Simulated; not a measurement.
# Te3GdB2, a composed functional: a self-consistent calculation at fixed positions

Program: an electronic-structure code (development build), plane waves with its own PAW datasets. The cell is a known structure type with other elements put in, at an estimated volume. It was generated, and needn't be a real material.

## Input

Lengths are in Å, energies in eV and positions fractional. Keys for the starting density, mixing and convergence are left out.

```yaml
crystal:
  lattice:
    - [3.11490873, 5.39517701, 0.0]
    - [-3.11490873, 5.39517701, 0.0]
    - [0.0, 0.0, 3.717695]
  atoms:
    - { symbol: Te, position: [0.5, 0.5, 0.5] }
    - { symbol: Te, position: [0.5, 0.0, 0.5] }
    - { symbol: Te, position: [0.0, 0.5, 0.5] }
    - { symbol: Gd, position: [0.0, 0.0, 0.0], spin: 7.0 }
    - { symbol: B, position: [0.3333, 0.3334, 0.0] }
    - { symbol: B, position: [0.6666, 0.6667, 0.0] }
kpoints:
  mp_grid: { grid: [2, 2, 3], shift: [0, 0, 0] }
magnetization:
  spin_polarized: true
scf:
  occupations: { method: fermi_dirac }
hamiltonian:
  pseudopotentials: { kind: paw }
  xc: { exchange: pbesol, correlation: pbesol, exx: { coeff: 0.208 } }
basis:
  ecutwfc: 420
```

## Result

The hybrid ran on the mesh above. Its free energy and density were then corrected to a 4×4×5 mesh, by adding the change that a PBEsol run showed between the two meshes.

- Free energy: -30323.5091 eV per cell, -5053.9182 eV per atom (its zero depends on the PAW datasets)
- Valence electrons: 72
- k-points at the start of the run: 6
- Spin: collinear
- Total spin moment of the cell: about 7.3 μB

Electrons near each atom are the smooth valence density's integral over a sphere (radii in Å: Te 1.40, Gd 1.40, B 1.15). The spheres may overlap, only waves up to 11 Å⁻¹ are summed, and the values aren't ionic charges. The spin moments are the program's own, from other spheres that don't overlap.

| Atom | Electrons | Spin moment, μB |
|---|---|---|
| Te 1 | 14.12 | -0.02 |
| Te 2 | 14.12 | -0.02 |
| Te 3 | 14.12 | -0.02 |
| Gd 4 | 15.48 | 7.24 |
| B 5 | 2.45 | -0.04 |
| B 6 | 2.45 | -0.04 |

Long-wave Fourier components of the smooth valence density, as its integral over the cell times exp(-iG·r), in electrons:

| h k l | d, Å | Re | Im |
|---|---|---|---|
| 1 0 0 | 5.395 | -1.02 | 0.00 |
| 0 1 0 | 5.395 | -1.02 | 0.00 |
| 1 1 0 | 5.395 | -1.02 | 0.00 |
| 0 0 1 | 3.718 | -17.5 | 0.00 |
| 1 -1 0 | 3.115 | 3.72 | 0.00 |
| 1 2 0 | 3.115 | 3.72 | 0.00 |
| 2 1 0 | 3.115 | 3.72 | 0.00 |
| 0 1 1 | 3.061 | 18.5 | 0.00 |
| 0 1 -1 | 3.061 | 18.5 | 0.00 |
| 1 0 1 | 3.061 | 18.5 | 0.00 |
| 1 0 -1 | 3.061 | 18.5 | 0.00 |
| 1 1 1 | 3.061 | 18.5 | 0.00 |
| 1 1 -1 | 3.061 | 18.5 | 0.00 |
| 2 0 0 | 2.698 | 33.7 | 0.00 |

This state isn't known to be the ground state.
